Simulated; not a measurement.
# B2La2N2Ni2, a composed functional: a self-consistent calculation at fixed positions

Program: an electronic-structure code (development build), plane waves with its own PAW datasets. The cell matches entry 1511203 of the Crystallography Open Database, at 0.983 times its volume per atom.

## Input

Lengths are in Å, energies in eV and positions fractional. Keys for the starting density, mixing and convergence are left out.

```yaml
crystal:
  lattice:
    - [3.70867652, 0.0, 0.0]
    - [0.0, 3.70867652, 0.0]
    - [0.0, 0.0, 7.59632403]
  atoms:
    - { symbol: B, position: [0.75, 0.75, 0.44] }
    - { symbol: B, position: [0.25, 0.25, 0.56] }
    - { symbol: La, position: [0.25, 0.25, 0.17] }
    - { symbol: La, position: [0.75, 0.75, 0.83] }
    - { symbol: "N", position: [0.75, 0.75, 0.18] }
    - { symbol: "N", position: [0.25, 0.25, 0.82] }
    - { symbol: Ni, position: [0.75, 0.25, 0.5] }
    - { symbol: Ni, position: [0.25, 0.75, 0.5] }
kpoints:
  mp_grid: { grid: [5, 5, 3], shift: [0.0, 0.0, 0.5] }
magnetization:
  spin_polarized: false
scf:
  occupations: { method: fermi_dirac }
  lower_state_search: "off"
hamiltonian:
  pseudopotentials: { kind: paw }
  xc: { exchange: { slater: 0.82, b88: 0.18 }, correlation: pbesol }
basis:
  ecutwfc: 420
```

## Result

- Free energy: -24718.3086 eV per cell, -3089.7886 eV per atom (its zero depends on the PAW datasets)
- Energy extrapolated to zero smearing: -24718.2760 eV per cell
- Valence electrons: 74
- k-points at the start of the run: 12
- Spin: not polarised

Electrons near each atom are the smooth valence density's integral over a sphere (radii in Å: B 1.15, La 1.40, N 1.02, Ni 1.38). The spheres may overlap, only waves up to 11 Å⁻¹ are summed, and the values aren't ionic charges.

| Atom | Electrons |
|---|---|
| B 1 | 3.25 |
| B 2 | 3.25 |
| La 3 | 8.33 |
| La 4 | 8.33 |
| N 5 | 4.64 |
| N 6 | 4.64 |
| Ni 7 | 18.72 |
| Ni 8 | 18.72 |

Long-wave Fourier components of the smooth valence density, as its integral over the cell times exp(-iG·r), in electrons:

| h k l | d, Å | Re | Im |
|---|---|---|---|
| 0 0 1 | 7.596 | -26.3 | 0.00 |
| 0 0 2 | 3.798 | 21.5 | 0.00 |
| 0 1 1 | 3.333 | -0.54 | 0.00 |
| 0 1 -1 | 3.333 | 0.54 | 0.00 |
| 1 0 1 | 3.333 | -0.54 | 0.00 |
| 1 0 -1 | 3.333 | 0.54 | 0.00 |
| 0 1 2 | 2.654 | -2.02 | 0.00 |
| 0 1 -2 | 2.654 | 2.02 | 0.00 |
| 1 0 2 | 2.654 | -2.02 | 0.00 |
| 1 0 -2 | 2.654 | 2.02 | 0.00 |
| 1 1 0 | 2.622 | 11.1 | 0.00 |
| 1 -1 0 | 2.622 | -11.1 | 0.00 |
| 0 0 3 | 2.532 | -37.2 | 0.00 |
| 1 1 1 | 2.479 | -27.8 | 0.00 |

This state isn't known to be the ground state.
